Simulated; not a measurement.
# CdNa4P2, LDA: a self-consistent calculation at fixed positions

Program: an electronic-structure code (development build), plane waves with its own PAW datasets. The cell is strained, with displaced atoms. It was generated, and needn't be a real material.

## Input

Lengths are in Å, energies in eV and positions fractional. Keys for the starting density, mixing and convergence are left out.

```yaml
crystal:
  lattice:
    - [2.719177, 4.772454, 0.057692]
    - [-2.827857, 4.835201, -0.030353]
    - [-2.652229, 1.657636, 8.757857]
  atoms:
    - { symbol: Cd, position: [0.997875, 0.993883, 0.997535] }
    - { symbol: Na, position: [0.38825, 0.21858, 0.176498] }
    - { symbol: Na, position: [0.602729, 0.783168, 0.820885] }
    - { symbol: P, position: [0.08772, 0.827208, 0.269406] }
    - { symbol: P, position: [0.9014, 0.190342, 0.731611] }
    - { symbol: Na, position: [0.207098, 0.58702, 0.620352] }
    - { symbol: Na, position: [0.791354, 0.412776, 0.379182] }
kpoints:
  mp_grid: { grid: [4, 4, 2], shift: [0.5, 0.5, 0.5] }
magnetization:
  spin_polarized: false
scf:
  occupations: { method: fermi_dirac, width: 0.0988 }
  lower_state_search: "off"
hamiltonian:
  pseudopotentials: { kind: paw }
  xc: lda
basis:
  ecutwfc: 420
```

## Result

- Free energy: -15437.3632 eV per cell, -2205.3376 eV per atom (its zero depends on the PAW datasets)
- Energy extrapolated to zero smearing: -15437.3621 eV per cell
- Valence electrons: 66
- k-points at the start of the run: 16
- Spin: not polarised

Electrons near each atom are the smooth valence density's integral over a sphere (radii in Å: Cd 1.40, Na 1.40, P 1.39). The spheres may overlap, only waves up to 11 Å⁻¹ are summed, and the values aren't ionic charges.

| Atom | Electrons |
|---|---|
| Cd 1 | 18.93 |
| Na 2 | 8.17 |
| Na 3 | 8.17 |
| P 4 | 4.27 |
| P 5 | 4.31 |
| Na 6 | 8.16 |
| Na 7 | 8.16 |

Long-wave Fourier components of the smooth valence density, as its integral over the cell times exp(-iG·r), in electrons:

| h k l | d, Å | Re | Im |
|---|---|---|---|
| 0 0 1 | 8.794 | 12.9 | 0.33 |
| 0 1 1 | 4.749 | 14.7 | 0.53 |
| 1 1 0 | 4.720 | 15.2 | 0.50 |
| 1 0 0 | 4.705 | 14.6 | 0.11 |
| 0 1 0 | 4.588 | 9.52 | 0.44 |
| 1 1 1 | 4.522 | 9.87 | 1.05 |
| 1 0 -1 | 4.431 | 9.79 | 0.10 |
| 0 0 2 | 4.397 | 1.24 | 0.40 |
| 1 0 1 | 3.914 | 5.62 | -0.10 |
| 1 1 -1 | 3.871 | 5.40 | 0.45 |
| 0 1 2 | 3.862 | 5.85 | 1.16 |
| 0 1 -1 | 3.615 | 37.7 | 0.40 |
| 1 1 2 | 3.563 | 37.6 | 2.02 |
| 1 0 -2 | 3.480 | 37.6 | -0.25 |

This state isn't known to be the ground state.
